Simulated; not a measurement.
# Rb2Sc2S4, a composed functional: a self-consistent calculation at fixed positions

Program: an electronic-structure code (development build), plane waves with its own PAW datasets. The cell is disordered. It was generated, and needn't be a real material.

## Input

Lengths are in Å, energies in eV and positions fractional. Keys for the starting density, mixing and convergence are left out.

```yaml
crystal:
  lattice:
    - [7.707474, 0.49548, 0.185402]
    - [0.39708, 4.973104, 0.955204]
    - [-0.089342, -0.040547, 5.687316]
  atoms:
    - { symbol: Rb, position: [0.935313, 0.747962, 0.583321] }
    - { symbol: Rb, position: [0.433823, 0.720326, 0.663354] }
    - { symbol: Sc, position: [0.777803, 0.183472, 0.965047] }
    - { symbol: Sc, position: [0.422813, 0.323979, 0.22587] }
    - { symbol: S, position: [0.560341, 0.811484, 0.147842] }
    - { symbol: S, position: [0.150812, 0.213464, 0.522283] }
    - { symbol: S, position: [0.102193, 0.334946, 0.013948] }
    - { symbol: S, position: [0.74894, 0.324841, 0.413574] }
kpoints:
  mp_grid: { grid: [3, 4, 3], shift: [0.5, 0.0, 0.0] }
magnetization:
  spin_polarized: false
scf:
  occupations: { method: gaussian, width: 0.0582 }
  lower_state_search: "off"
hamiltonian:
  pseudopotentials: { kind: paw }
  xc: { exchange: r2scan, correlation: pbe }
basis:
  ecutwfc: 500
```

## Result

- Free energy: -14466.5289 eV per cell, -1808.3161 eV per atom (its zero depends on the PAW datasets)
- Energy extrapolated to zero smearing: -14466.5237 eV per cell
- Valence electrons: 64
- k-points at the start of the run: 19
- Spin: not polarised

Electrons near each atom are the smooth valence density's integral over a sphere (radii in Å: Rb 1.40, Sc 1.40, S 1.32). The spheres may overlap, only waves up to 11 Å⁻¹ are summed, and the values aren't ionic charges.

| Atom | Electrons |
|---|---|
| Rb 1 | 7.55 |
| Rb 2 | 7.54 |
| Sc 3 | 9.23 |
| Sc 4 | 9.29 |
| S 5 | 5.33 |
| S 6 | 5.22 |
| S 7 | 5.19 |
| S 8 | 5.32 |

Long-wave Fourier components of the smooth valence density, as its integral over the cell times exp(-iG·r), in electrons:

| h k l | d, Å | Re | Im |
|---|---|---|---|
| 1 0 0 | 7.642 | -4.45 | 4.67 |
| 0 0 1 | 5.595 | -0.86 | -3.78 |
| 0 1 0 | 4.943 | -3.19 | -10.9 |
| 1 0 -1 | 4.555 | -2.62 | -4.24 |
| 1 0 1 | 4.474 | -3.82 | 13.1 |
| 1 1 0 | 4.458 | 2.62 | 0.66 |
| 0 1 1 | 4.089 | -8.91 | -6.89 |
| 1 -1 0 | 3.899 | 1.07 | 7.18 |
| 2 0 0 | 3.821 | 3.47 | 6.57 |
| 1 1 1 | 3.778 | 7.35 | 5.46 |
| 1 -1 -1 | 3.454 | -1.40 | 14.7 |
| 0 1 -1 | 3.411 | 12.6 | -11.9 |
| 2 1 0 | 3.263 | -6.52 | 11.5 |
| 1 1 -1 | 3.254 | -2.95 | -1.31 |

This state isn't known to be the ground state.
